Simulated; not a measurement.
# F18Mo3Na3, PBEsol: a self-consistent calculation at fixed positions

Program: an electronic-structure code (development build), plane waves with its own PAW datasets. The cell is a slab in vacuum. It was generated, and needn't be a real material.

## Input

Lengths are in Å, energies in eV and positions fractional. Keys for the starting density, mixing and convergence are left out.

```yaml
crystal:
  lattice:
    - [5.901812, 0.0, 0.0]
    - [3.029931, -5.214405, 0.0]
    - [0.0, 0.0, 24.96268]
  atoms:
    - { symbol: F, position: [0.501155, 0.111914, 0.165419] }
    - { symbol: F, position: [0.827991, 0.495785, 0.348771] }
    - { symbol: F, position: [0.15456, 0.905819, 0.543446] }
    - { symbol: F, position: [0.079301, 0.532618, 0.162625] }
    - { symbol: F, position: [0.413222, 0.921572, 0.353891] }
    - { symbol: F, position: [0.741992, 0.315184, 0.547767] }
    - { symbol: F, position: [0.940942, 0.372083, 0.079875] }
    - { symbol: F, position: [0.255423, 0.747017, 0.27394] }
    - { symbol: F, position: [0.603231, 0.127429, 0.472338] }
    - { symbol: F, position: [0.35828, 0.949066, 0.081233] }
    - { symbol: F, position: [0.701315, 0.35058, 0.279824] }
    - { symbol: F, position: [0.061964, 0.690418, 0.467147] }
    - { symbol: F, position: [0.35489, 0.364225, 0.083961] }
    - { symbol: F, position: [0.673133, 0.78146, 0.278773] }
    - { symbol: F, position: [0.026977, 0.176169, 0.467023] }
    - { symbol: F, position: [0.035535, 0.122214, 0.166411] }
    - { symbol: F, position: [0.416617, 0.504004, 0.355994] }
    - { symbol: F, position: [0.756834, 0.881715, 0.547521] }
    - { symbol: Mo, position: [0.21181, 0.253855, 0.122918] }
    - { symbol: Mo, position: [0.557888, 0.60407, 0.316265] }
    - { symbol: Mo, position: [0.884252, 0.005319, 0.510424] }
    - { symbol: Na, position: [0.558262, 0.533106, 0.02095] }
    - { symbol: Na, position: [0.876576, 0.920272, 0.217148] }
    - { symbol: Na, position: [0.210415, 0.322613, 0.412439] }
kpoints:
  mp_grid: { grid: [4, 4, 1], shift: [0.5, 0.0, 0.0] }
magnetization:
  spin_polarized: false
scf:
  occupations: { method: fermi_dirac }
  lower_state_search: "off"
hamiltonian:
  pseudopotentials: { kind: paw }
  xc: pbesol
basis:
  ecutwfc: 420
```

## Result

- Free energy: -33528.3889 eV per cell, -1397.0162 eV per atom (its zero depends on the PAW datasets)
- Energy extrapolated to zero smearing: -33528.0458 eV per cell
- Valence electrons: 195
- k-points at the start of the run: 8
- Spin: not polarised

Electrons near each atom are the smooth valence density's integral over a sphere (radii in Å: F 0.96, Mo 1.40, Na 1.40). The spheres may overlap, only waves up to 11 Å⁻¹ are summed, and the values aren't ionic charges.

| Atom | Electrons |
|---|---|
| F 1 | 6.78 |
| F 2 | 7.01 |
| F 3 | 6.94 |
| F 4 | 6.82 |
| F 5 | 6.75 |
| F 6 | 6.72 |
| F 7 | 6.83 |
| F 8 | 6.76 |
| F 9 | 6.85 |
| F 10 | 6.74 |
| F 11 | 6.99 |
| F 12 | 6.71 |
| F 13 | 6.96 |
| F 14 | 6.82 |
| F 15 | 6.74 |
| F 16 | 6.73 |
| F 17 | 7.01 |
| F 18 | 6.98 |
| Mo 19 | 15.43 |
| Mo 20 | 17.11 |
| Mo 21 | 16.05 |
| Na 22 | 8.10 |
| Na 23 | 8.26 |
| Na 24 | 8.25 |

Long-wave Fourier components of the smooth valence density, as the integral over the cell of the density times exp(-iG·r), in electrons:

| h k l | d, Å | Re | Im |
|---|---|---|---|
| 0 0 1 | 24.963 | -34.4 | -99.7 |
| 0 0 2 | 12.481 | 21.0 | -15.9 |
| 0 0 3 | 8.321 | -26.5 | -14.1 |
| 0 0 4 | 6.241 | 6.55 | -34.9 |
| 0 1 0 | 5.214 | 1.43 | -12.8 |
| 1 1 0 | 5.170 | 7.06 | -8.13 |
| 0 1 1 | 5.104 | -21.0 | -0.03 |
| 0 1 -1 | 5.104 | -16.0 | -24.9 |
| 1 0 0 | 5.103 | 2.00 | 1.13 |
| 1 1 1 | 5.062 | -35.4 | -5.28 |
| 1 1 -1 | 5.062 | -10.1 | -21.5 |
| 1 0 1 | 5.000 | -21.1 | -13.4 |
| 1 0 -1 | 5.000 | -4.95 | -32.2 |
| 0 0 5 | 4.992 | -41.0 | 20.3 |

This state isn't known to be the ground state.
